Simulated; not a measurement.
# Al2N6BeTi7, r2SCAN: a self-consistent calculation at fixed positions

Program: an electronic-structure code (development build), plane waves with its own PAW datasets. The cell is a crystal's, with a point defect. It was generated, and needn't be a real material.

## Input

Lengths are in Å, energies in eV and positions fractional. Keys for the starting density, mixing and convergence are left out.

```yaml
crystal:
  lattice:
    - [1.479256, 2.607768, 0.016503]
    - [-1.528494, 2.636196, 0.026418]
    - [-0.077557, 0.193837, 23.895107]
  atoms:
    - { symbol: Al, position: [0.334089, 0.305997, 0.250879] }
    - { symbol: Al, position: [0.696357, 0.666972, 0.747585] }
    - { symbol: "N", position: [0.990011, 0.009191, 0.9999] }
    - { symbol: "N", position: [0.041319, 0.943259, 0.497117] }
    - { symbol: Be, position: [0.98339, 0.022534, 0.153164] }
    - { symbol: Ti, position: [0.022938, 0.997289, 0.652842] }
    - { symbol: Ti, position: [0.018691, 0.996568, 0.342449] }
    - { symbol: Ti, position: [0.004135, 0.014789, 0.843313] }
    - { symbol: Ti, position: [0.39694, 0.33488, 0.051384] }
    - { symbol: Ti, position: [0.625776, 0.627409, 0.556029] }
    - { symbol: Ti, position: [0.321079, 0.342275, 0.448403] }
    - { symbol: Ti, position: [0.697302, 0.685762, 0.943184] }
    - { symbol: "N", position: [0.689699, 0.662356, 0.107519] }
    - { symbol: "N", position: [0.318015, 0.283948, 0.603081] }
    - { symbol: "N", position: [0.618574, 0.692373, 0.398323] }
    - { symbol: "N", position: [0.358851, 0.302616, 0.89439] }
kpoints:
  mp_grid: { grid: [7, 7, 1], shift: [0.5, 0.5, 0.5] }
magnetization:
  spin_polarized: false
scf:
  occupations: { method: gaussian, width: 0.146 }
  lower_state_search: "off"
hamiltonian:
  pseudopotentials: { kind: paw }
  xc: r2scan
basis:
  ecutwfc: 500
```

## Result

- Free energy: -21035.1687 eV per cell, -1314.6980 eV per atom (its zero depends on the PAW datasets)
- Energy extrapolated to zero smearing: -21035.1331 eV per cell
- Valence electrons: 122
- k-points at the start of the run: 25
- Spin: not polarised

Electrons near each atom are the smooth valence density's integral over a sphere (radii in Å: Al 1.40, N 1.02, Be 1.31, Ti 1.40). The spheres may overlap, only waves up to 11 Å⁻¹ are summed, and the values aren't ionic charges.

| Atom | Electrons |
|---|---|
| Al 1 | 2.01 |
| Al 2 | 2.10 |
| N 3 | 5.03 |
| N 4 | 5.05 |
| Be 5 | 1.64 |
| Ti 6 | 11.35 |
| Ti 7 | 11.10 |
| Ti 8 | 11.20 |
| Ti 9 | 11.36 |
| Ti 10 | 11.55 |
| Ti 11 | 11.61 |
| Ti 12 | 11.51 |
| N 13 | 4.87 |
| N 14 | 5.13 |
| N 15 | 5.02 |
| N 16 | 5.09 |

Long-wave Fourier components of the smooth valence density, as its integral over the cell times exp(-iG·r), in electrons:

| h k l | d, Å | Re | Im |
|---|---|---|---|
| 0 0 1 | 23.892 | -5.87 | 8.69 |
| 0 0 2 | 11.946 | 31.5 | 8.85 |
| 0 0 3 | 7.964 | 8.44 | 3.42 |
| 0 0 4 | 5.973 | -17.2 | -6.60 |
| 0 0 5 | 4.779 | -1.23 | -9.11 |
| 0 0 6 | 3.982 | 3.84 | -0.68 |
| 0 0 7 | 3.413 | -4.98 | -0.05 |
| 0 0 8 | 2.986 | -10.8 | 6.75 |
| 0 0 9 | 2.655 | 5.16 | 0.46 |
| 0 1 0 | 2.630 | 7.18 | -0.23 |
| 1 1 0 | 2.621 | 9.30 | -1.70 |
| 0 1 1 | 2.618 | -2.07 | 4.45 |
| 0 1 -1 | 2.610 | -1.70 | -6.10 |
| 1 1 1 | 2.610 | -2.43 | 7.74 |

This state isn't known to be the ground state.
